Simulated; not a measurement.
# Zr8O16, LDA +U: a self-consistent calculation at fixed positions

Program: an electronic-structure code (development build), plane waves with its own PAW datasets. The cell is a crystal's, with a point defect. It was generated, and needn't be a real material.

## Input

Lengths are in Å, energies in eV and positions fractional. Keys for the starting density, mixing and convergence are left out.

```yaml
crystal:
  lattice:
    - [0.0, 5.11341309, 5.11341309]
    - [5.11341309, 0.0, 5.11341309]
    - [5.11341309, 5.11341309, 0.0]
  atoms:
    - { symbol: Zr, position: [0.004507581, 0.004507581, 0.004507581] }
    - { symbol: Zr, position: [0.004507581, 0.004507581, 0.486477257] }
    - { symbol: Zr, position: [0.004507581, 0.486477257, 0.004507581] }
    - { symbol: Zr, position: [0.0, 0.5, 0.5] }
    - { symbol: Zr, position: [0.486477257, 0.004507581, 0.004507581] }
    - { symbol: Zr, position: [0.5, 0.0, 0.5] }
    - { symbol: Zr, position: [0.5, 0.5, 0.0] }
    - { symbol: Zr, position: [0.5, 0.5, 0.5] }
    - { symbol: O, position: [0.125, 0.125, 0.125] }
    - { symbol: O, position: [0.125, 0.125, 0.625] }
    - { symbol: O, position: [0.125, 0.625, 0.125] }
    - { symbol: O, position: [0.125, 0.625, 0.625] }
    - { symbol: O, position: [0.625, 0.125, 0.125] }
    - { symbol: O, position: [0.625, 0.125, 0.625] }
    - { symbol: O, position: [0.625, 0.625, 0.125] }
    - { symbol: O, position: [0.625, 0.625, 0.625] }
    - { symbol: O, position: [0.375, 0.375, 0.375] }
    - { symbol: O, position: [0.375, 0.375, 0.875] }
    - { symbol: O, position: [0.375, 0.875, 0.375] }
    - { symbol: O, position: [0.375, 0.875, 0.875] }
    - { symbol: O, position: [0.875, 0.375, 0.375] }
    - { symbol: O, position: [0.875, 0.375, 0.875] }
    - { symbol: O, position: [0.875, 0.875, 0.375] }
    - { symbol: O, position: [0.875, 0.875, 0.875], spin: 1.0 }
kpoints:
  mp_grid: { grid: [3, 3, 3], shift: [0.0, 0.0, 0.0] }
magnetization:
  spin_polarized: true
scf:
  occupations: { method: gaussian, width: 0.0297 }
hamiltonian:
  pseudopotentials: { kind: paw }
  xc: lda
  hubbard:
    projectors: all-electron-ortho-atomic
    sites: [{ species: O, l: p, u_eff: 5.9 }]
basis:
  ecutwfc: 420
total_charge: 1
```

## Result

- Free energy: -41519.4667 eV per cell, -1729.9778 eV per atom (its zero depends on the PAW datasets)
- Energy extrapolated to zero smearing: -41519.4667 eV per cell
- Valence electrons: 191
- k-points at the start of the run: 14 (the crystal's symmetry wasn't imposed)
- Spin: collinear
- Total spin moment of the cell: about 1.0 μB

Electrons near each atom are the smooth valence density's integral over a sphere (radii in Å: Zr 1.40, O 0.95). The spheres may overlap, only waves up to 11 Å⁻¹ are summed, and the values aren't ionic charges. The spin moments are the program's own, from other spheres that don't overlap.

| Atom | Electrons | Spin moment, μB |
|---|---|---|
| Zr 1 | 10.00 | -0.01 |
| Zr 2 | 10.00 | -0.01 |
| Zr 3 | 10.00 | -0.01 |
| Zr 4 | 9.97 | 0.00 |
| Zr 5 | 10.00 | -0.01 |
| Zr 6 | 9.97 | 0.00 |
| Zr 7 | 9.97 | 0.00 |
| Zr 8 | 9.97 | 0.00 |
| O 9 | 5.89 | 0.02 |
| O 10 | 5.78 | 0.14 |
| O 11 | 5.81 | 0.00 |
| O 12 | 5.81 | 0.00 |
| O 13 | 5.81 | 0.00 |
| O 14 | 5.81 | 0.00 |
| O 15 | 5.78 | 0.14 |
| O 16 | 5.82 | 0.00 |
| O 17 | 5.82 | 0.04 |
| O 18 | 5.83 | 0.01 |
| O 19 | 5.83 | 0.00 |
| O 20 | 5.83 | 0.00 |
| O 21 | 5.83 | 0.00 |
| O 22 | 5.83 | 0.00 |
| O 23 | 5.83 | 0.01 |
| O 24 | 5.59 | 0.66 |

Long-wave Fourier components of the smooth valence density, as its integral over the cell times exp(-iG·r), in electrons:

| h k l | d, Å | Re | Im |
|---|---|---|---|
| 0 0 1 | 5.904 | -0.12 | -1.65 |
| 0 1 0 | 5.904 | -0.12 | -1.65 |
| 1 0 0 | 5.904 | -0.12 | -1.65 |
| 1 1 1 | 5.904 | 0.12 | -1.65 |
| 0 1 1 | 5.113 | 0.00 | -2.17 |
| 1 0 1 | 5.113 | 0.00 | -2.17 |
| 1 1 0 | 5.113 | 0.00 | -1.98 |
| 0 1 -1 | 3.616 | -0.05 | 0.00 |
| 1 0 -1 | 3.616 | -0.05 | 0.00 |
| 1 1 2 | 3.616 | 0.27 | 0.00 |
| 1 2 1 | 3.616 | 0.05 | 0.00 |
| 1 -1 0 | 3.616 | -0.27 | 0.00 |
| 2 1 1 | 3.616 | 0.05 | 0.00 |
| 0 1 2 | 3.083 | 0.06 | -0.47 |

This state isn't known to be the ground state.
